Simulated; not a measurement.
# Au4In2Nd2, PBE: a self-consistent calculation at fixed positions

Program: an electronic-structure code (development build), plane waves with its own PAW datasets. The cell matches entry 1510425 of the Crystallography Open Database, at 0.971 times its volume per atom.

## Input

Lengths are in Å, energies in eV and positions fractional. Keys for the starting density, mixing and convergence are left out.

```yaml
crystal:
  lattice:
    - [3.48018743, 3.48018743, 6.96037487]
    - [-3.48018743, 3.48018743, 0.0]
    - [3.48018743, 3.48018743, 0.0]
  atoms:
    - { symbol: Au, position: [0.25, 0.0, 0.25], spin: 0.0 }
    - { symbol: Au, position: [0.75, 0.5, 0.25], spin: 0.0 }
    - { symbol: Au, position: [0.25, 0.5, 0.75], spin: 0.0 }
    - { symbol: Au, position: [0.75, 0.0, 0.75], spin: 0.0 }
    - { symbol: In, position: [0.0, 0.0, 0.0], spin: 0.0 }
    - { symbol: In, position: [0.5, 0.5, 0.0], spin: 0.0 }
    - { symbol: Nd, position: [0.0, 0.5, 0.5], spin: 3.0 }
    - { symbol: Nd, position: [0.5, 0.0, 0.5], spin: -3.0 }
kpoints:
  mp_grid: { grid: [3, 4, 5], shift: [0.5, 0.5, 0.5] }
magnetization:
  spin_polarized: true
scf:
  occupations: { method: fermi_dirac }
hamiltonian:
  pseudopotentials: { kind: paw }
  xc: pbe
basis:
  ecutwfc: 420
```

## Result

- Free energy: -78460.1126 eV per cell, -9807.5141 eV per atom (its zero depends on the PAW datasets)
- Energy extrapolated to zero smearing: -78459.9175 eV per cell
- Valence electrons: 130
- k-points at the start of the run: 30 (the crystal's symmetry wasn't imposed)
- Spin: collinear
- Total spin moment of the cell: about 0.0 μB

Electrons near each atom are the smooth valence density's integral over a sphere (radii in Å: Au 1.40, In 1.40, Nd 1.40). The spheres may overlap, only waves up to 11 Å⁻¹ are summed, and the values aren't ionic charges. The spin moments are the program's own, from other spheres that don't overlap.

| Atom | Electrons | Spin moment, μB |
|---|---|---|
| Au 1 | 17.92 | 0.00 |
| Au 2 | 17.92 | 0.00 |
| Au 3 | 17.92 | 0.00 |
| Au 4 | 17.92 | 0.00 |
| In 5 | 11.48 | -0.01 |
| In 6 | 11.48 | 0.01 |
| Nd 7 | 11.65 | 3.24 |
| Nd 8 | 11.65 | -3.24 |

Long-wave Fourier components of the smooth valence density, as its integral over the cell times exp(-iG·r), in electrons:

| h k l | d, Å | Re | Im |
|---|---|---|---|
| 0 0 1 | 4.019 | 0.94 | 0.00 |
| 1 1 0 | 4.019 | 0.94 | 0.00 |
| 1 -1 0 | 4.019 | 0.94 | 0.00 |
| 2 0 1 | 4.019 | 0.94 | 0.00 |
| 2 0 0 | 3.480 | -20.2 | 0.00 |
| 1 -1 1 | 3.480 | -20.2 | 0.00 |
| 1 1 1 | 3.480 | -20.2 | 0.00 |
| 3 -1 1 | 2.461 | 60.2 | 0.00 |
| 1 1 -1 | 2.461 | 60.2 | 0.00 |
| 1 -1 -1 | 2.461 | 60.2 | 0.00 |
| 3 1 1 | 2.461 | 60.2 | 0.00 |
| 2 0 2 | 2.461 | 60.2 | 0.00 |
| 0 2 0 | 2.461 | 60.2 | 0.00 |
| 2 0 -1 | 2.099 | 2.95 | 0.00 |

This state isn't known to be the ground state. An open f shell has many self-consistent states, and a run often ends in a higher one.
